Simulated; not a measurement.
# Th4S4O4, a composed functional: a self-consistent calculation at fixed positions

Program: an electronic-structure code (development build), plane waves with its own PAW datasets. The cell is strained, with displaced atoms. It was generated, and needn't be a real material.

## Input

Lengths are in Å, energies in eV and positions fractional. Keys for the starting density, mixing and convergence are left out.

```yaml
crystal:
  lattice:
    - [7.923816, -0.012766, 0.005574]
    - [-0.006383, 3.997406, 0.005195]
    - [0.004751, 0.008855, 6.79767]
  atoms:
    - { symbol: Th, position: [0.129717, 0.208525, 0.196837] }
    - { symbol: Th, position: [0.605178, 0.294864, 0.192409] }
    - { symbol: Th, position: [0.364753, 0.761786, 0.78837] }
    - { symbol: Th, position: [0.90164, 0.72339, 0.789113] }
    - { symbol: S, position: [0.131664, 0.201484, 0.634453] }
    - { symbol: S, position: [0.598662, 0.2568, 0.619846] }
    - { symbol: S, position: [0.367908, 0.748848, 0.405177] }
    - { symbol: S, position: [0.874462, 0.73907, 0.358492] }
    - { symbol: O, position: [0.376925, 0.25169, 0.020773] }
    - { symbol: O, position: [0.863153, 0.271489, 0.022316] }
    - { symbol: O, position: [0.12024, 0.717451, 0.008537] }
    - { symbol: O, position: [0.648992, 0.83004, 0.016236] }
kpoints:
  mp_grid: { grid: [3, 5, 3], shift: [0.0, 0.5, 0.0] }
magnetization:
  spin_polarized: false
scf:
  occupations: { method: fermi_dirac }
  lower_state_search: "off"
hamiltonian:
  pseudopotentials: { kind: paw }
  xc: { exchange: r2scan, correlation: pbe }
basis:
  ecutwfc: 500
```

## Result

- Free energy: -58895.4915 eV per cell, -4907.9576 eV per atom (its zero depends on the PAW datasets)
- Energy extrapolated to zero smearing: -58895.4914 eV per cell
- Valence electrons: 96
- k-points at the start of the run: 23
- Spin: not polarised

Electrons near each atom are the smooth valence density's integral over a sphere (radii in Å: Th 1.40, S 1.32, O 0.95). The spheres may overlap, only waves up to 11 Å⁻¹ are summed, and the values aren't ionic charges.

| Atom | Electrons |
|---|---|
| Th 1 | 8.51 |
| Th 2 | 8.63 |
| Th 3 | 8.51 |
| Th 4 | 8.44 |
| S 5 | 5.56 |
| S 6 | 5.43 |
| S 7 | 5.56 |
| S 8 | 5.45 |
| O 9 | 5.86 |
| O 10 | 5.75 |
| O 11 | 5.84 |
| O 12 | 5.75 |

Long-wave Fourier components of the smooth valence density, as its integral over the cell times exp(-iG·r), in electrons:

| h k l | d, Å | Re | Im |
|---|---|---|---|
| 1 0 0 | 7.924 | 0.31 | -2.62 |
| 0 0 1 | 6.798 | 18.7 | -1.50 |
| 1 0 1 | 5.163 | 3.66 | 2.50 |
| 1 0 -1 | 5.156 | -0.63 | 0.74 |
| 0 1 0 | 3.997 | 0.74 | -0.19 |
| 2 0 0 | 3.962 | 1.03 | 0.20 |
| 1 -1 0 | 3.574 | -0.94 | -4.78 |
| 1 1 0 | 3.564 | -0.66 | 1.77 |
| 0 1 1 | 3.450 | -9.65 | -1.44 |
| 0 1 -1 | 3.442 | 9.79 | -2.33 |
| 2 0 1 | 3.425 | -9.92 | -0.28 |
| 2 0 -1 | 3.421 | 6.80 | -2.32 |
| 0 0 2 | 3.399 | 3.65 | -6.03 |
| 1 -1 -1 | 3.165 | -2.04 | 3.33 |

This state isn't known to be the ground state.
